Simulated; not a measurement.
# Tl2Pr6, r2SCAN +U: a self-consistent calculation at fixed positions

Program: an electronic-structure code (development build), plane waves with its own PAW datasets. The cell is disordered. It was generated, and needn't be a real material.

## Input

Lengths are in Å, energies in eV and positions fractional. Keys for the starting density, mixing and convergence are left out.

```yaml
crystal:
  lattice:
    - [7.423408, 1.038433, -0.653069]
    - [-0.549506, 6.064536, 0.885063]
    - [-0.31846, -0.436244, 6.245431]
  atoms:
    - { symbol: Tl, position: [0.381695, 0.095075, 0.088171] }
    - { symbol: Tl, position: [0.094858, 0.34302, 0.155327] }
    - { symbol: Pr, position: [0.300562, 0.669745, 0.888827] }
    - { symbol: Pr, position: [0.748819, 0.83524, 0.214581] }
    - { symbol: Pr, position: [0.785528, 0.936589, 0.70783] }
    - { symbol: Pr, position: [0.429964, 0.341786, 0.506059] }
    - { symbol: Pr, position: [0.960196, 0.431149, 0.585206] }
    - { symbol: Pr, position: [0.697138, 0.365768, 0.991421] }
kpoints:
  mp_grid: { grid: [3, 3, 3], shift: [0.5, 0.0, 0.0] }
magnetization:
  spin_polarized: false
scf:
  occupations: { method: fermi_dirac, width: 0.0532 }
hamiltonian:
  pseudopotentials: { kind: paw }
  xc: r2scan
  hubbard:
    projectors: all-electron-ortho-atomic
    sites: [{ species: Pr, l: f, u_eff: 2.11 }]
basis:
  ecutwfc: 500
```

## Result

- Free energy: -64593.6950 eV per cell, -8074.2119 eV per atom (its zero depends on the PAW datasets)
- Energy extrapolated to zero smearing: -64593.6427 eV per cell
- Valence electrons: 104
- k-points at the start of the run: 14
- Spin: not polarised

Electrons near each atom are the smooth valence density's integral over a sphere (radii in Å: Tl 1.40, Pr 1.40). The spheres may overlap, only waves up to 11 Å⁻¹ are summed, and the values aren't ionic charges.

| Atom | Electrons |
|---|---|
| Tl 1 | 11.53 |
| Tl 2 | 11.54 |
| Pr 3 | 10.42 |
| Pr 4 | 10.51 |
| Pr 5 | 10.48 |
| Pr 6 | 10.40 |
| Pr 7 | 10.45 |
| Pr 8 | 10.54 |

Eigenvalues of the Hubbard occupation matrices (for one spin):

- Pr 3 4f: 0.01 0.01 0.01 0.01 0.03 0.03 0.98
- Pr 4 4f: 0.01 0.01 0.01 0.01 0.03 0.04 0.97
- Pr 5 4f: 0.01 0.01 0.01 0.01 0.02 0.04 0.97
- Pr 6 4f: 0.01 0.01 0.01 0.01 0.02 0.05 0.98
- Pr 7 4f: 0.01 0.01 0.01 0.02 0.02 0.03 0.97
- Pr 8 4f: 0.01 0.01 0.01 0.02 0.03 0.04 0.96

Long-wave Fourier components of the smooth valence density, as its integral over the cell times exp(-iG·r), in electrons:

| h k l | d, Å | Re | Im |
|---|---|---|---|
| 1 0 0 | 7.435 | -2.93 | 5.59 |
| 0 0 1 | 6.179 | 14.2 | -2.28 |
| 0 1 0 | 6.127 | -9.02 | -14.2 |
| 1 0 -1 | 5.145 | -2.94 | -6.75 |
| 1 1 0 | 4.843 | -17.1 | 9.53 |
| 1 -1 0 | 4.621 | -0.97 | 7.61 |
| 0 1 1 | 4.549 | -2.77 | -2.48 |
| 1 0 1 | 4.437 | -10.3 | -4.10 |
| 0 1 -1 | 4.176 | 12.6 | 4.35 |
| 1 -1 -1 | 4.016 | -6.10 | 5.72 |
| 1 1 -1 | 3.868 | 9.02 | -27.7 |
| 1 1 1 | 3.757 | -2.14 | 8.91 |
| 2 0 0 | 3.717 | -10.5 | 12.1 |
| 1 -1 1 | 3.450 | -10.6 | -9.26 |

This state isn't known to be the ground state.
